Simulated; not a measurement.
# SiAg2Ca2, PBE with spin-orbit coupling: a self-consistent calculation at fixed positions

Program: an electronic-structure code (development build), plane waves with its own PAW datasets. The cell is a crystal's, with a point defect. It was generated, and needn't be a real material.

## Input

Lengths are in Å, energies in eV and positions fractional. Keys for the starting density, mixing and convergence are left out.

```yaml
crystal:
  lattice:
    - [4.414871, 0.014128, 0.119289]
    - [0.014128, 4.426867, -0.042484]
    - [0.203777, -0.072573, 7.482994]
  atoms:
    - { symbol: Si, position: [0.854981, 0.726077, 0.294018] }
    - { symbol: Ag, position: [0.732001, 0.252415, 0.500087] }
    - { symbol: Ag, position: [0.244633, 0.730096, 0.524107] }
    - { symbol: Ca, position: [0.231672, 0.259609, 0.181088] }
    - { symbol: Ca, position: [0.744942, 0.724962, 0.830654] }
kpoints:
  mp_grid: { grid: [4, 4, 3], shift: [0.0, 0.5, 0.0] }
magnetization:
  noncollinear: true
  spin_orbit: true
scf:
  occupations: { method: methfessel_paxton, width: 0.0218 }
hamiltonian:
  pseudopotentials: { kind: paw_fr }
  xc: pbe
basis:
  ecutwfc: 420
```

## Result

- Free energy: -19455.5132 eV per cell, -3891.1026 eV per atom (its zero depends on the PAW datasets)
- Energy extrapolated to zero smearing: -19455.5132 eV per cell
- Valence electrons: 62
- k-points at the start of the run: 24
- Spin: spinor wavefunctions, with every site's spin moment under 0.01 μB

Electrons near each atom are the smooth valence density's integral over a sphere (radii in Å: Si 1.40, Ag 1.40, Ca 1.40). The spheres may overlap, only waves up to 11 Å⁻¹ are summed, and the values aren't ionic charges.

| Atom | Electrons |
|---|---|
| Si 1 | 3.17 |
| Ag 2 | 18.00 |
| Ag 3 | 18.02 |
| Ca 4 | 8.43 |
| Ca 5 | 8.30 |

Long-wave Fourier components of the smooth valence density, as its integral over the cell times exp(-iG·r), in electrons:

| h k l | d, Å | Re | Im |
|---|---|---|---|
| 0 0 1 | 7.474 | -28.2 | -0.87 |
| 0 1 0 | 4.426 | -4.10 | 1.98 |
| 1 0 0 | 4.410 | 0.84 | 1.66 |
| 1 0 1 | 3.892 | -7.04 | -2.02 |
| 0 1 -1 | 3.841 | 13.6 | 0.79 |
| 0 1 1 | 3.776 | -10.6 | -0.27 |
| 0 0 2 | 3.737 | 18.8 | -3.03 |
| 1 0 -1 | 3.711 | 9.04 | 1.94 |
| 1 1 0 | 3.135 | 13.3 | 2.54 |
| 1 -1 0 | 3.113 | -13.6 | -1.08 |
| 1 0 2 | 2.930 | -14.6 | 0.11 |
| 1 -1 1 | 2.928 | 29.8 | -1.84 |
| 1 1 1 | 2.917 | -28.2 | -1.04 |
| 0 1 -2 | 2.883 | 4.55 | -0.58 |

This state isn't known to be the ground state.
